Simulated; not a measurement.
# K2As2Ge2, r2SCAN: a self-consistent calculation at fixed positions

Program: an electronic-structure code (development build), plane waves with its own PAW datasets. The cell is a known structure type with other elements put in, then strained and with its atoms displaced. It was generated, and needn't be a real material.

## Input

Lengths are in Å, energies in eV and positions fractional. Keys for the starting density, mixing and convergence are left out.

```yaml
crystal:
  lattice:
    - [3.851363, -0.005395, -0.016149]
    - [-1.930354, 3.391708, -0.015109]
    - [-0.050554, -0.083803, 12.161536]
  atoms:
    - { symbol: K, position: [0.340382, 0.674631, 0.00554] }
    - { symbol: K, position: [0.654532, 0.331897, 0.502001] }
    - { symbol: As, position: [0.318618, 0.670699, 0.670943] }
    - { symbol: As, position: [0.667741, 0.339191, 0.176446] }
    - { symbol: Ge, position: [0.001597, 0.00746, 0.275583] }
    - { symbol: Ge, position: [0.002832, 0.020905, 0.768336] }
kpoints:
  mp_grid: { grid: [5, 5, 2], shift: [0.5, 0.0, 0.0] }
magnetization:
  spin_polarized: false
scf:
  occupations: { method: fermi_dirac }
  lower_state_search: "off"
hamiltonian:
  pseudopotentials: { kind: paw }
  xc: r2scan
basis:
  ecutwfc: 500
```

## Result

- Free energy: -21422.0533 eV per cell, -3570.3422 eV per atom (its zero depends on the PAW datasets)
- Energy extrapolated to zero smearing: -21422.0526 eV per cell
- Valence electrons: 76
- k-points at the start of the run: 26
- Spin: not polarised

Electrons near each atom are the smooth valence density's integral over a sphere (radii in Å: K 1.40, As 1.40, Ge 1.40). The spheres may overlap, only waves up to 11 Å⁻¹ are summed, and the values aren't ionic charges.

| Atom | Electrons |
|---|---|
| K 1 | 7.90 |
| K 2 | 7.89 |
| As 3 | 14.22 |
| As 4 | 14.21 |
| Ge 5 | 12.87 |
| Ge 6 | 12.87 |

Long-wave Fourier components of the smooth valence density, as its integral over the cell times exp(-iG·r), in electrons:

| h k l | d, Å | Re | Im |
|---|---|---|---|
| 0 0 1 | 12.160 | -1.07 | -0.34 |
| 0 0 2 | 6.080 | -24.6 | -15.9 |
| 0 0 3 | 4.053 | 1.49 | 0.19 |
| 0 1 0 | 3.389 | 4.33 | -1.40 |
| 1 -1 0 | 3.353 | 3.68 | 0.49 |
| 1 0 0 | 3.344 | 4.62 | -0.81 |
| 0 1 -1 | 3.276 | 15.0 | 0.27 |
| 0 1 1 | 3.253 | -15.6 | 1.53 |
| 1 0 -1 | 3.236 | -17.2 | -1.15 |
| 1 -1 -1 | 3.232 | 16.4 | 2.29 |
| 1 -1 1 | 3.232 | -16.4 | 0.27 |
| 1 0 1 | 3.213 | 16.0 | 0.71 |
| 0 0 4 | 3.040 | 19.3 | 7.68 |
| 0 1 -2 | 2.978 | -18.6 | -11.9 |

This state isn't known to be the ground state.
